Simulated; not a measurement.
# AuPbDy, PBE: a self-consistent calculation at fixed positions

Program: an electronic-structure code (development build), plane waves with its own PAW datasets. The cell is a known structure type with other elements put in, then strained and with its atoms displaced. It was generated, and needn't be a real material.

## Input

Lengths are in Å, energies in eV and positions fractional. Keys for the starting density, mixing and convergence are left out.

```yaml
crystal:
  lattice:
    - [0.000787, 3.476215, 3.472282]
    - [3.474851, -0.004777, 3.477846]
    - [3.47137, 3.478298, -0.001296]
  atoms:
    - { symbol: Au, position: [0.248952, 0.261128, 0.235756] }
    - { symbol: Pb, position: [0.004902, 0.995795, 0.007687] }
    - { symbol: Dy, position: [0.501081, 0.493372, 0.507603] }
kpoints:
  mp_grid: { grid: [5, 5, 5], shift: [0.0, 0.5, 0.0] }
magnetization:
  spin_polarized: true
scf:
  occupations: { method: fermi_dirac }
hamiltonian:
  pseudopotentials: { kind: paw }
  xc: pbe
basis:
  ecutwfc: 420
```

## Result

- Free energy: -35663.1354 eV per cell, -11887.7118 eV per atom (its zero depends on the PAW datasets)
- Energy extrapolated to zero smearing: -35663.0487 eV per cell
- Valence electrons: 53
- k-points at the start of the run: 63
- Spin: collinear
- Total spin moment of the cell: about 4.7 μB

Electrons near each atom are the smooth valence density's integral over a sphere (radii in Å: Au 1.40, Pb 1.40, Dy 1.40). The spheres may overlap, only waves up to 11 Å⁻¹ are summed, and the values aren't ionic charges. The spin moments are the program's own, from other spheres that don't overlap.

| Atom | Electrons | Spin moment, μB |
|---|---|---|
| Au 1 | 17.91 | -0.01 |
| Pb 2 | 12.08 | 0.00 |
| Dy 3 | 17.75 | 4.62 |

Long-wave Fourier components of the smooth valence density, as the integral over the cell of the density times exp(-iG·r), in electrons:

| h k l | d, Å | Re | Im |
|---|---|---|---|
| 0 1 0 | 4.019 | -6.30 | -14.7 |
| 0 0 1 | 4.014 | -3.99 | -14.1 |
| 1 1 1 | 4.012 | -5.68 | 14.1 |
| 1 0 0 | 4.011 | -5.20 | -14.6 |
| 1 0 1 | 3.480 | 9.29 | -2.69 |
| 1 1 0 | 3.476 | 9.28 | 1.28 |
| 0 1 1 | 3.473 | 9.26 | -0.53 |
| 0 1 -1 | 2.462 | 25.9 | -0.11 |
| 1 -1 0 | 2.459 | 26.0 | -0.13 |
| 1 2 1 | 2.458 | 26.0 | -0.26 |
| 1 1 2 | 2.457 | 25.9 | -0.14 |
| 2 1 1 | 2.457 | 26.0 | -0.39 |
| 1 0 -1 | 2.455 | 26.0 | -0.24 |
| 1 -1 1 | 2.099 | -3.29 | -7.00 |

This state isn't known to be the ground state. An open f shell has many self-consistent states, and a run often ends in a higher one.
